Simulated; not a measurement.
# Al8C3N4, a composed functional: a self-consistent calculation at fixed positions

Program: an electronic-structure code (development build), plane waves with its own PAW datasets. The cell is a slab in vacuum. It was generated, and needn't be a real material.

## Input

Lengths are in Å, energies in eV and positions fractional. Keys for the starting density, mixing and convergence are left out.

```yaml
crystal:
  lattice:
    - [3.259423, 0.0, 0.0]
    - [1.696026, -2.798754, 0.0]
    - [0.0, 0.0, 33.9830735]
  atoms:
    - { symbol: Al, position: [0.331158, 0.917699, 0.59844067] }
    - { symbol: Al, position: [0.785677, 0.012476, 0.3894697] }
    - { symbol: C, position: [0.829651, 0.963349, 0.32488292] }
    - { symbol: Al, position: [0.058844, 0.483806, 0.46404092] }
    - { symbol: Al, position: [0.989, 0.635267, 0.67563589] }
    - { symbol: "N", position: [0.330466, 0.977521, 0.66123935] }
    - { symbol: Al, position: [0.147543, 0.307861, 0.31749248] }
    - { symbol: C, position: [0.207047, 0.252148, 0.25012452] }
    - { symbol: Al, position: [0.719088, 0.223357, 0.53831231] }
    - { symbol: "N", position: [0.781145, 0.111911, 0.47991391] }
    - { symbol: Al, position: [0.854202, 0.932514, 0.26403587] }
    - { symbol: "N", position: [0.92168, 0.747461, 0.73866808] }
    - { symbol: C, position: [0.022387, 0.580718, 0.57149748] }
    - { symbol: "N", position: [0.121108, 0.403132, 0.40085518] }
    - { symbol: Al, position: [0.244942, 0.096493, 0.74987548] }
kpoints:
  mp_grid: { grid: [6, 6, 1], shift: [0.0, 0.5, 0.0] }
magnetization:
  spin_polarized: false
scf:
  occupations: { method: fermi_dirac }
  lower_state_search: "off"
hamiltonian:
  pseudopotentials: { kind: paw }
  xc: { exchange: { b88: 0.87, rpw86: 0.13 }, correlation: vwn5 }
efield:
  axis: 3
  dipole_correction: true
basis:
  ecutwfc: 420
```

## Result

- Free energy: -6780.4141 eV per cell, -452.0276 eV per atom (its zero depends on the PAW datasets)
- Energy extrapolated to zero smearing: -6780.2981 eV per cell
- Valence electrons: 56
- k-points at the start of the run: 18
- Spin: not polarised

Electrons near each atom are the smooth valence density's integral over a sphere (radii in Å: Al 1.40, C 1.06, N 1.02). The spheres may overlap, only waves up to 11 Å⁻¹ are summed, and the values aren't ionic charges.

| Atom | Electrons |
|---|---|
| Al 1 | 2.57 |
| Al 2 | 3.11 |
| C 3 | 4.22 |
| Al 4 | 2.85 |
| Al 5 | 2.87 |
| N 6 | 5.06 |
| Al 7 | 3.34 |
| C 8 | 3.87 |
| Al 9 | 2.48 |
| N 10 | 5.09 |
| Al 11 | 3.23 |
| N 12 | 5.07 |
| C 13 | 3.98 |
| N 14 | 5.11 |
| Al 15 | 2.77 |

Long-wave Fourier components of the smooth valence density, as its integral over the cell times exp(-iG·r), in electrons:

| h k l | d, Å | Re | Im |
|---|---|---|---|
| 0 0 1 | 33.983 | -30.6 | -0.34 |
| 0 0 2 | 16.991 | -7.24 | 1.27 |
| 0 0 3 | 11.328 | 9.63 | -1.81 |
| 0 0 4 | 8.496 | 6.15 | 1.29 |
| 0 0 5 | 6.797 | -4.50 | -0.34 |
| 0 0 6 | 5.664 | -5.49 | -0.08 |
| 0 0 7 | 4.855 | 2.27 | -0.18 |
| 0 0 8 | 4.248 | 3.89 | 0.26 |
| 0 0 9 | 3.776 | 1.22 | -0.71 |
| 0 0 10 | 3.398 | -4.82 | 4.60 |
| 0 0 11 | 3.089 | -4.93 | -11.3 |
| 1 1 0 | 2.846 | -7.82 | 6.24 |
| 1 1 1 | 2.836 | 4.48 | -4.06 |
| 1 1 -1 | 2.836 | 0.49 | -3.47 |

This state isn't known to be the ground state.
